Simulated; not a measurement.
# Be2Pd, a composed functional: a self-consistent calculation at fixed positions

Program: an electronic-structure code (development build), plane waves with its own PAW datasets. The cell is a crystal's, with a point defect. It was generated, and needn't be a real material.

## Input

Lengths are in Å, energies in eV and positions fractional. Keys for the starting density, mixing and convergence are left out.

```yaml
crystal:
  lattice:
    - [2.804672, -0.001817, -2.831811]
    - [-0.0061, 2.770328, -0.004282]
    - [2.761525, -0.010382, 2.788664]
  atoms:
    - { symbol: Be, position: [0.995196, 0.991531, 0.002669] }
    - { symbol: Be, position: [0.490965, 0.003512, 0.497249] }
    - { symbol: Pd, position: [0.526847, 0.472818, 0.017897] }
kpoints:
  mp_grid: { grid: [3, 5, 3], shift: [0, 0, 0] }
magnetization:
  spin_polarized: false
scf:
  occupations: { method: gaussian, width: 0.0684 }
hamiltonian:
  pseudopotentials: { kind: paw }
  xc: { preset: r2scan0, exx: 0.265 }
basis:
  ecutwfc: 500
```

## Result

The hybrid ran on the mesh above. Its free energy and density were then corrected to a 5×6×5 mesh, by adding the change that an r2SCAN run showed between the two meshes.

- Free energy: -7171.3444 eV per cell, -2390.4481 eV per atom (its zero depends on the PAW datasets)
- Valence electrons: 22
- k-points at the start of the run: 23
- Spin: not polarised

Electrons near each atom are the smooth valence density's integral over a sphere (radii in Å: Be 1.31, Pd 1.40). The spheres may overlap, only waves up to 11 Å⁻¹ are summed, and the values aren't ionic charges.

| Atom | Electrons |
|---|---|
| Be 1 | 1.72 |
| Be 2 | 1.75 |
| Pd 3 | 17.60 |

Long-wave Fourier components of the smooth valence density, as its integral over the cell times exp(-iG·r), in electrons:

| h k l | d, Å | Re | Im |
|---|---|---|---|
| 1 0 0 | 3.986 | -13.8 | 2.35 |
| 0 0 1 | 3.924 | 13.8 | -1.61 |
| 1 0 -1 | 2.810 | -10.2 | 0.65 |
| 1 0 1 | 2.783 | -9.71 | 3.08 |
| 0 1 0 | 2.770 | -10.1 | -1.88 |
| 1 -1 0 | 2.276 | 8.17 | -2.92 |
| 1 1 0 | 2.274 | 8.67 | 0.05 |
| 0 1 -1 | 2.269 | -8.29 | -2.42 |
| 0 1 1 | 2.258 | -8.58 | -0.52 |
| 2 0 0 | 1.993 | 6.87 | -2.37 |
| 1 1 -1 | 1.976 | 7.17 | 0.82 |
| 1 -1 -1 | 1.970 | 6.99 | -1.61 |
| 1 -1 1 | 1.968 | 6.44 | -3.12 |
| 0 0 2 | 1.962 | 6.93 | -1.57 |

This state isn't known to be the ground state.
